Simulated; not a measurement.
# Ir4Lu4H4, a composed functional: a self-consistent calculation at fixed positions

Program: an electronic-structure code (development build), plane waves with its own PAW datasets. The cell is a known structure type with other elements put in, at an estimated volume. It was generated, and needn't be a real material.

## Input

Lengths are in Å, energies in eV and positions fractional. Keys for the starting density, mixing and convergence are left out.

```yaml
crystal:
  lattice:
    - [6.171369, 0.0, 0.0]
    - [0.0, 3.837588, 0.0]
    - [0.0, 0.0, 6.901895]
  atoms:
    - { symbol: Ir, position: [0.34135, 0.25, 0.43765] }
    - { symbol: Ir, position: [0.15865, 0.75, 0.93765] }
    - { symbol: Ir, position: [0.84135, 0.25, 0.06235] }
    - { symbol: Ir, position: [0.65865, 0.75, 0.56235] }
    - { symbol: Lu, position: [0.99114, 0.25, 0.6864] }
    - { symbol: Lu, position: [0.50886, 0.75, 0.1864] }
    - { symbol: Lu, position: [0.49114, 0.25, 0.8136] }
    - { symbol: Lu, position: [0.00886, 0.75, 0.3136] }
    - { symbol: H, position: [0.206, 0.25, 0.1151] }
    - { symbol: H, position: [0.294, 0.75, 0.6151] }
    - { symbol: H, position: [0.706, 0.25, 0.3849] }
    - { symbol: H, position: [0.794, 0.75, 0.8849] }
kpoints:
  mp_grid: { grid: [3, 5, 3], shift: [0.0, 0.0, 0.0] }
magnetization:
  spin_polarized: false
scf:
  occupations: { method: fermi_dirac }
  lower_state_search: "off"
hamiltonian:
  pseudopotentials: { kind: paw }
  xc: { exchange: { rpw86: 0.68, slater: 0.32 }, correlation: pbe }
basis:
  ecutwfc: 420
```

## Result

- Free energy: -106260.4874 eV per cell, -8855.0406 eV per atom (its zero depends on the PAW datasets)
- Energy extrapolated to zero smearing: -106260.4185 eV per cell
- Valence electrons: 172
- k-points at the start of the run: 12
- Spin: not polarised

Electrons near each atom are the smooth valence density's integral over a sphere (radii in Å: Ir 1.40, Lu 1.40, H 0.66). The spheres may overlap, only waves up to 11 Å⁻¹ are summed, and the values aren't ionic charges.

| Atom | Electrons |
|---|---|
| Ir 1 | 16.09 |
| Ir 2 | 16.09 |
| Ir 3 | 16.09 |
| Ir 4 | 16.09 |
| Lu 5 | 23.21 |
| Lu 6 | 23.21 |
| Lu 7 | 23.21 |
| Lu 8 | 23.21 |
| H 9 | 0.52 |
| H 10 | 0.52 |
| H 11 | 0.52 |
| H 12 | 0.52 |

Long-wave Fourier components of the smooth valence density, as its integral over the cell times exp(-iG·r), in electrons:

| h k l | d, Å | Re | Im |
|---|---|---|---|
| 1 0 1 | 4.601 | -4.78 | 0.00 |
| 1 0 -1 | 4.601 | -4.78 | 0.00 |
| 0 0 2 | 3.451 | -19.4 | 0.00 |
| 0 1 1 | 3.354 | 48.9 | 0.00 |
| 0 1 -1 | 3.354 | -48.9 | 0.00 |
| 2 0 0 | 3.086 | 50.3 | 0.00 |
| 1 0 2 | 3.012 | 24.4 | 0.00 |
| 1 0 -2 | 3.012 | -24.4 | 0.00 |
| 1 1 1 | 2.947 | 27.4 | 0.00 |
| 1 1 -1 | 2.947 | 27.4 | 0.00 |
| 1 -1 1 | 2.947 | -27.4 | 0.00 |
| 1 -1 -1 | 2.947 | -27.4 | 0.00 |
| 2 0 1 | 2.817 | 5.40 | 0.00 |
| 2 0 -1 | 2.817 | -5.40 | 0.00 |

This state isn't known to be the ground state.
